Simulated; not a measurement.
# Sn2Li16O12, a composed functional: a self-consistent calculation at fixed positions

Program: an electronic-structure code (development build), plane waves with its own PAW datasets. The cell is strained, with displaced atoms. It was generated, and needn't be a real material.

## Input

Lengths are in Å, energies in eV and positions fractional. Keys for the starting density, mixing and convergence are left out.

```yaml
crystal:
  lattice:
    - [8.355136, 4.882755, -0.022357]
    - [-2.76742, 4.852226, 0.058977]
    - [-0.046689, -3.198346, 5.199989]
  atoms:
    - { symbol: Sn, position: [0.998133, 8.7e-05, 0.996463] }
    - { symbol: Sn, position: [0.479943, 0.50463, 0.982811] }
    - { symbol: Li, position: [0.219475, 0.327051, 0.348098] }
    - { symbol: Li, position: [0.734872, 0.874341, 0.395276] }
    - { symbol: Li, position: [0.38066, 0.83387, 0.325473] }
    - { symbol: Li, position: [0.873987, 0.325582, 0.299114] }
    - { symbol: Li, position: [0.047777, 0.835848, 0.325208] }
    - { symbol: Li, position: [0.540577, 0.367, 0.321946] }
    - { symbol: Li, position: [0.255654, 0.162468, 0.622765] }
    - { symbol: Li, position: [0.758031, 0.677878, 0.658894] }
    - { symbol: Li, position: [0.12897, 0.663369, 0.66054] }
    - { symbol: Li, position: [0.599878, 0.199566, 0.684661] }
    - { symbol: Li, position: [0.421554, 0.598942, 0.653979] }
    - { symbol: Li, position: [0.964266, 0.163103, 0.639762] }
    - { symbol: Li, position: [0.14422, 0.527755, 0.004203] }
    - { symbol: Li, position: [0.631676, 0.989424, 0.961159] }
    - { symbol: Li, position: [0.322808, 0.014967, 0.974925] }
    - { symbol: Li, position: [0.828686, 0.507176, 0.98431] }
    - { symbol: O, position: [0.201007, 0.983091, 0.257525] }
    - { symbol: O, position: [0.703446, 0.529532, 0.249163] }
    - { symbol: O, position: [0.017812, 0.463495, 0.286397] }
    - { symbol: O, position: [0.542404, 0.92374, 0.209774] }
    - { symbol: O, position: [0.406294, 0.482905, 0.245683] }
    - { symbol: O, position: [0.897133, 0.005433, 0.295906] }
    - { symbol: O, position: [0.293276, 0.535731, 0.713542] }
    - { symbol: O, position: [0.816682, 0.051109, 0.775605] }
    - { symbol: O, position: [0.421782, 0.05408, 0.753542] }
    - { symbol: O, position: [0.991959, 0.655197, 0.7902] }
    - { symbol: O, position: [0.136225, 0.971336, 0.716015] }
    - { symbol: O, position: [0.610074, 0.53837, 0.768836] }
kpoints:
  mp_grid: { grid: [2, 4, 4], shift: [0.0, 0.0, 0.5] }
magnetization:
  spin_polarized: false
scf:
  occupations: { method: fermi_dirac }
  lower_state_search: "off"
hamiltonian:
  pseudopotentials: { kind: paw }
  xc: { exchange: r2scan, correlation: pbesol }
basis:
  ecutwfc: 500
```

## Result

- Free energy: -22244.1186 eV per cell, -741.4706 eV per atom (its zero depends on the PAW datasets)
- Energy extrapolated to zero smearing: -22244.1186 eV per cell
- Valence electrons: 148
- k-points at the start of the run: 16
- Spin: not polarised

Electrons near each atom are the smooth valence density's integral over a sphere (radii in Å: Sn 1.40, Li 1.40, O 0.95). The spheres may overlap, only waves up to 11 Å⁻¹ are summed, and the values aren't ionic charges.

| Atom | Electrons |
|---|---|
| Sn 1 | 12.95 |
| Sn 2 | 12.62 |
| Li 3 | 4.05 |
| Li 4 | 4.18 |
| Li 5 | 3.81 |
| Li 6 | 4.78 |
| Li 7 | 4.34 |
| Li 8 | 4.92 |
| Li 9 | 4.42 |
| Li 10 | 3.38 |
| Li 11 | 5.90 |
| Li 12 | 3.76 |
| Li 13 | 5.56 |
| Li 14 | 3.67 |
| Li 15 | 2.79 |
| Li 16 | 2.83 |
| Li 17 | 3.29 |
| Li 18 | 2.79 |
| O 19 | 5.77 |
| O 20 | 5.71 |
| O 21 | 5.69 |
| O 22 | 5.70 |
| O 23 | 5.86 |
| O 24 | 5.76 |
| O 25 | 5.86 |
| O 26 | 5.76 |
| O 27 | 5.69 |
| O 28 | 5.91 |
| O 29 | 5.74 |
| O 30 | 5.78 |

Long-wave Fourier components of the smooth valence density, as the integral over the cell of the density times exp(-iG·r), in electrons:

| h k l | d, Å | Re | Im |
|---|---|---|---|
| 1 0 0 | 9.234 | 1.08 | -5.05 |
| 1 0 -1 | 5.273 | -7.92 | 3.93 |
| 0 0 1 | 5.225 | 15.1 | 1.93 |
| 0 1 0 | 4.969 | 1.20 | 6.63 |
| 0 1 -1 | 4.883 | 2.26 | 0.33 |
| 1 -1 0 | 4.629 | 23.8 | -2.63 |
| 1 1 -1 | 4.621 | 24.5 | -4.38 |
| 2 0 0 | 4.617 | 21.5 | 3.15 |
| 1 1 0 | 4.160 | 22.7 | 0.50 |
| 2 0 -1 | 4.126 | 19.1 | 5.16 |
| 1 -1 1 | 4.065 | 16.1 | -1.19 |
| 1 0 1 | 4.057 | 0.65 | 1.35 |
| 2 1 -1 | 3.647 | 8.66 | 0.28 |
| 2 -1 0 | 3.621 | -8.70 | -0.91 |

This state isn't known to be the ground state.
